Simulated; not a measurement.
# B6K2H5, a composed functional: a self-consistent calculation at fixed positions

Program: an electronic-structure code (development build), plane waves with its own PAW datasets. The cell is a crystal's, with a point defect. It was generated, and needn't be a real material.

## Input

Lengths are in Å, energies in eV and positions fractional. Keys for the starting density, mixing and convergence are left out.

```yaml
crystal:
  lattice:
    - [-0.030757, 4.442165, 4.457639]
    - [4.500449, -0.010986, 4.437868]
    - [4.487579, 4.409523, 0.001884]
  atoms:
    - { symbol: B, position: [0.861453, 0.137788, 0.136011] }
    - { symbol: B, position: [0.134427, 0.864146, 0.136302] }
    - { symbol: B, position: [0.138215, 0.862561, 0.862149] }
    - { symbol: B, position: [0.860745, 0.135028, 0.868209] }
    - { symbol: B, position: [0.140456, 0.134039, 0.85852] }
    - { symbol: B, position: [0.858945, 0.866782, 0.136945] }
    - { symbol: K, position: [0.248989, 0.248675, 0.250011] }
    - { symbol: K, position: [0.753117, 0.750594, 0.747565] }
    - { symbol: H, position: [0.739789, 0.258862, 0.255371] }
    - { symbol: H, position: [0.256722, 0.743694, 0.257712] }
    - { symbol: H, position: [0.742959, 0.25764, 0.740524] }
    - { symbol: H, position: [0.253781, 0.25683, 0.747162] }
    - { symbol: H, position: [0.746613, 0.741772, 0.257521] }
kpoints:
  mp_grid: { grid: [4, 4, 4], shift: [0.0, 0.5, 0.5] }
magnetization:
  spin_polarized: false
scf:
  occupations: { method: fermi_dirac }
  lower_state_search: "off"
hamiltonian:
  pseudopotentials: { kind: paw }
  xc:
    exchange: { pbe: { weight: 1.0, kappa: 0.758, mu: 0.1448 } }
    correlation: lda
total_charge: -1
basis:
  ecutwfc: 420
```

## Result

- Free energy: -4098.0067 eV per cell, -315.2313 eV per atom (its zero depends on the PAW datasets)
- Energy extrapolated to zero smearing: -4098.0067 eV per cell
- Valence electrons: 42
- k-points at the start of the run: 32
- Spin: not polarised

Electrons near each atom are the smooth valence density's integral over a sphere (radii in Å: B 1.15, K 1.40, H 0.66). The spheres may overlap, only waves up to 11 Å⁻¹ are summed, and the values aren't ionic charges.

| Atom | Electrons |
|---|---|
| B 1 | 3.80 |
| B 2 | 3.82 |
| B 3 | 3.32 |
| B 4 | 3.85 |
| B 5 | 3.83 |
| B 6 | 3.86 |
| K 7 | 7.85 |
| K 8 | 7.85 |
| H 9 | 0.89 |
| H 10 | 0.90 |
| H 11 | 0.89 |
| H 12 | 0.92 |
| H 13 | 0.92 |

Long-wave Fourier components of the smooth valence density, as its integral over the cell times exp(-iG·r), in electrons:

| h k l | d, Å | Re | Im |
|---|---|---|---|
| 1 0 0 | 5.184 | 9.23 | 0.69 |
| 0 1 0 | 5.154 | 9.26 | -0.64 |
| 1 1 1 | 5.137 | 9.02 | -0.57 |
| 0 0 1 | 5.134 | 9.00 | -0.62 |
| 0 1 1 | 4.509 | -2.80 | -0.22 |
| 1 1 0 | 4.447 | -3.96 | 0.14 |
| 1 0 1 | 4.431 | -3.88 | 0.08 |
| 1 -1 0 | 3.176 | 11.9 | -0.08 |
| 1 0 -1 | 3.172 | 11.7 | -0.03 |
| 1 2 1 | 3.160 | 11.9 | 0.02 |
| 2 1 1 | 3.146 | 10.5 | 0.02 |
| 1 1 2 | 3.145 | 11.9 | 0.09 |
| 0 1 -1 | 3.131 | 10.5 | -0.10 |
| 1 -1 -1 | 2.723 | 0.94 | -0.46 |

This state isn't known to be the ground state.
